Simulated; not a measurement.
# TeP, revPBE: a self-consistent calculation at fixed positions

Program: an electronic-structure code (development build), plane waves with its own PAW datasets. The cell is a known structure type with other elements put in, at an estimated volume. It was generated, and needn't be a real material.

## Input

Lengths are in Å, energies in eV and positions fractional. Keys for the starting density, mixing and convergence are left out.

```yaml
crystal:
  lattice:
    - [0.0, 3.103587, 3.103587]
    - [3.103587, 0.0, 3.103587]
    - [3.103587, 3.103587, 0.0]
  atoms:
    - { symbol: Te, position: [0.0, 0.0, 0.0] }
    - { symbol: P, position: [0.25, 0.25, 0.25] }
kpoints:
  mp_grid: { grid: [5, 5, 5], shift: [0.0, 0.0, 0.0] }
magnetization:
  spin_polarized: false
scf:
  occupations: { method: fermi_dirac }
  lower_state_search: "off"
hamiltonian:
  pseudopotentials: { kind: paw }
  xc: revpbe
basis:
  ecutwfc: 420
```

## Result

- Free energy: -7742.8780 eV per cell, -3871.4390 eV per atom (its zero depends on the PAW datasets)
- Energy extrapolated to zero smearing: -7742.8472 eV per cell
- Valence electrons: 21
- k-points at the start of the run: 10
- Spin: not polarised

Electrons near each atom are the smooth valence density's integral over a sphere (radii in Å: Te 1.40, P 1.39). The spheres may overlap, only waves up to 11 Å⁻¹ are summed, and the values aren't ionic charges.

| Atom | Electrons |
|---|---|
| Te 1 | 14.02 |
| P 2 | 4.31 |

Long-wave Fourier components of the smooth valence density, as its integral over the cell times exp(-iG·r), in electrons:

| h k l | d, Å | Re | Im |
|---|---|---|---|
| 1 1 1 | 3.584 | 10.7 | 2.39 |
| 0 0 1 | 3.584 | 10.7 | -2.39 |
| 0 1 0 | 3.584 | 10.7 | -2.39 |
| 1 0 0 | 3.584 | 10.7 | -2.39 |
| 0 1 1 | 3.104 | 7.75 | 0.00 |
| 1 0 1 | 3.104 | 7.75 | 0.00 |
| 1 1 0 | 3.104 | 7.75 | 0.00 |
| 0 1 -1 | 2.195 | 7.35 | 0.00 |
| 1 0 -1 | 2.195 | 7.35 | 0.00 |
| 1 1 2 | 2.195 | 7.35 | 0.00 |
| 1 2 1 | 2.195 | 7.35 | 0.00 |
| 1 -1 0 | 2.195 | 7.35 | 0.00 |
| 2 1 1 | 2.195 | 7.35 | 0.00 |
| 0 2 1 | 1.871 | 5.45 | 0.13 |

This state isn't known to be the ground state.
